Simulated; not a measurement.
# SnMn3N, a composed functional: a self-consistent calculation at fixed positions

Program: an electronic-structure code (development build), plane waves with its own PAW datasets. The cell is strained, with displaced atoms. It was generated, and needn't be a real material.

## Input

Lengths are in Å, energies in eV and positions fractional. Keys for the starting density, mixing and convergence are left out.

```yaml
crystal:
  lattice:
    - [4.095766, -0.050525, 0.129035]
    - [-0.050525, 4.041617, -0.05741]
    - [0.129035, -0.05741, 4.165658]
  atoms:
    - { symbol: Sn, position: [0.994492, 0.008533, 0.996429] }
    - { symbol: Mn, position: [0.002952, 0.485799, 0.497506], spin: 4.5 }
    - { symbol: Mn, position: [0.501252, 0.014812, 0.501638], spin: 4.5 }
    - { symbol: Mn, position: [0.513356, 0.488786, 0.99713], spin: 4.5 }
    - { symbol: "N", position: [0.499632, 0.499377, 0.494916] }
kpoints:
  mp_grid: { grid: [3, 3, 3], shift: [0, 0, 0] }
magnetization:
  spin_polarized: true
scf:
  occupations: { method: fermi_dirac }
  lower_state_search: full
hamiltonian:
  pseudopotentials: { kind: paw }
  xc:
    exchange: pbe
    correlation: pbe
    exx: { coeff: 0.367, omega: 0.264 }
basis:
  ecutwfc: 420
```

## Result

The hybrid ran on the mesh above. Its free energy and density were then corrected to a 5×5×4 mesh, by adding the change that a PBE run showed between the two meshes.

- Free energy: -18108.9818 eV per cell, -3621.7964 eV per atom (its zero depends on the PAW datasets)
- Valence electrons: 64
- k-points at the start of the run: 14
- Spin: collinear
- Total spin moment of the cell: about 3.9 μB

Electrons near each atom are the smooth valence density's integral over a sphere (radii in Å: Sn 1.40, Mn 1.40, N 1.02). The spheres may overlap, only waves up to 11 Å⁻¹ are summed, and the values aren't ionic charges. The spin moments are the program's own, from other spheres that don't overlap.

| Atom | Electrons | Spin moment, μB |
|---|---|---|
| Sn 1 | 12.58 | -0.14 |
| Mn 2 | 14.52 | -3.80 |
| Mn 3 | 14.57 | 3.64 |
| Mn 4 | 14.44 | 3.78 |
| N 5 | 5.10 | -0.09 |

Long-wave Fourier components of the smooth valence density, as its integral over the cell times exp(-iG·r), in electrons:

| h k l | d, Å | Re | Im |
|---|---|---|---|
| 0 0 1 | 4.158 | -5.92 | 0.26 |
| 1 0 0 | 4.089 | -5.81 | 1.24 |
| 0 1 0 | 4.040 | -5.90 | -3.60 |
| 1 0 1 | 3.010 | 1.32 | 1.12 |
| 0 1 -1 | 2.937 | 1.24 | 0.36 |
| 1 -1 0 | 2.908 | 1.12 | -0.64 |
| 0 1 1 | 2.859 | 1.16 | 1.09 |
| 1 1 0 | 2.841 | 1.15 | 0.04 |
| 1 0 -1 | 2.829 | 1.12 | 1.39 |
| 1 -1 1 | 2.457 | 30.8 | -0.75 |
| 1 1 1 | 2.372 | 29.9 | -0.27 |
| 1 1 -1 | 2.320 | 29.4 | -0.77 |
| 1 -1 -1 | 2.315 | 29.2 | -1.22 |
| 0 0 2 | 2.079 | 31.2 | 0.76 |

This state isn't known to be the ground state.
